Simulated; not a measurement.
# YRe2Rh2, a composed functional: a self-consistent calculation at fixed positions

Program: an electronic-structure code (development build), plane waves with its own PAW datasets. The cell is a known structure type with other elements put in, at an estimated volume. It was generated, and needn't be a real material.

## Input

Lengths are in Å, energies in eV and positions fractional. Keys for the starting density, mixing and convergence are left out.

```yaml
crystal:
  lattice:
    - [0.0, 4.012841, 0.0]
    - [4.012841, 0.0, 0.0]
    - [2.006421, 2.006421, -4.991356]
  atoms:
    - { symbol: "Y", position: [0.0, 0.0, 0.0] }
    - { symbol: Re, position: [0.378, 0.378, 0.244] }
    - { symbol: Re, position: [0.622, 0.622, 0.756] }
    - { symbol: Rh, position: [0.75, 0.25, 0.5] }
    - { symbol: Rh, position: [0.25, 0.75, 0.5] }
kpoints:
  mp_grid: { grid: [5, 5, 4], shift: [0.0, 0.0, 0.0] }
magnetization:
  spin_polarized: false
scf:
  occupations: { method: fermi_dirac }
  lower_state_search: "off"
hamiltonian:
  pseudopotentials: { kind: paw }
  xc: { exchange: r2scan, correlation: pbesol }
basis:
  ecutwfc: 500
```

## Result

- Free energy: -38498.3189 eV per cell, -7699.6638 eV per atom (its zero depends on the PAW datasets)
- Energy extrapolated to zero smearing: -38498.2420 eV per cell
- Valence electrons: 75
- k-points at the start of the run: 33
- Spin: not polarised

Electrons near each atom are the smooth valence density's integral over a sphere (radii in Å: Y 1.40, Re 1.40, Rh 1.40). The spheres may overlap, only waves up to 11 Å⁻¹ are summed, and the values aren't ionic charges.

| Atom | Electrons |
|---|---|
| Y 1 | 8.99 |
| Re 2 | 14.34 |
| Re 3 | 14.34 |
| Rh 4 | 17.08 |
| Rh 5 | 17.08 |

Long-wave Fourier components of the smooth valence density, as its integral over the cell times exp(-iG·r), in electrons:

| h k l | d, Å | Re | Im |
|---|---|---|---|
| 0 0 1 | 4.991 | -19.3 | 0.00 |
| 0 1 1 | 3.723 | -7.98 | 0.00 |
| 1 0 1 | 3.723 | -7.98 | 0.00 |
| 0 1 0 | 3.723 | -7.98 | 0.00 |
| 1 0 0 | 3.723 | -7.98 | 0.00 |
| 1 1 1 | 2.837 | -0.05 | 0.00 |
| 1 -1 0 | 2.837 | -0.05 | 0.00 |
| 0 1 2 | 2.562 | 13.3 | 0.00 |
| 0 1 -1 | 2.562 | 13.3 | 0.00 |
| 1 0 2 | 2.562 | 13.3 | 0.00 |
| 1 0 -1 | 2.562 | 13.3 | 0.00 |
| 0 0 2 | 2.496 | 9.04 | 0.00 |
| 1 1 0 | 2.467 | 22.3 | 0.00 |
| 1 1 2 | 2.467 | 22.3 | 0.00 |

This state isn't known to be the ground state.
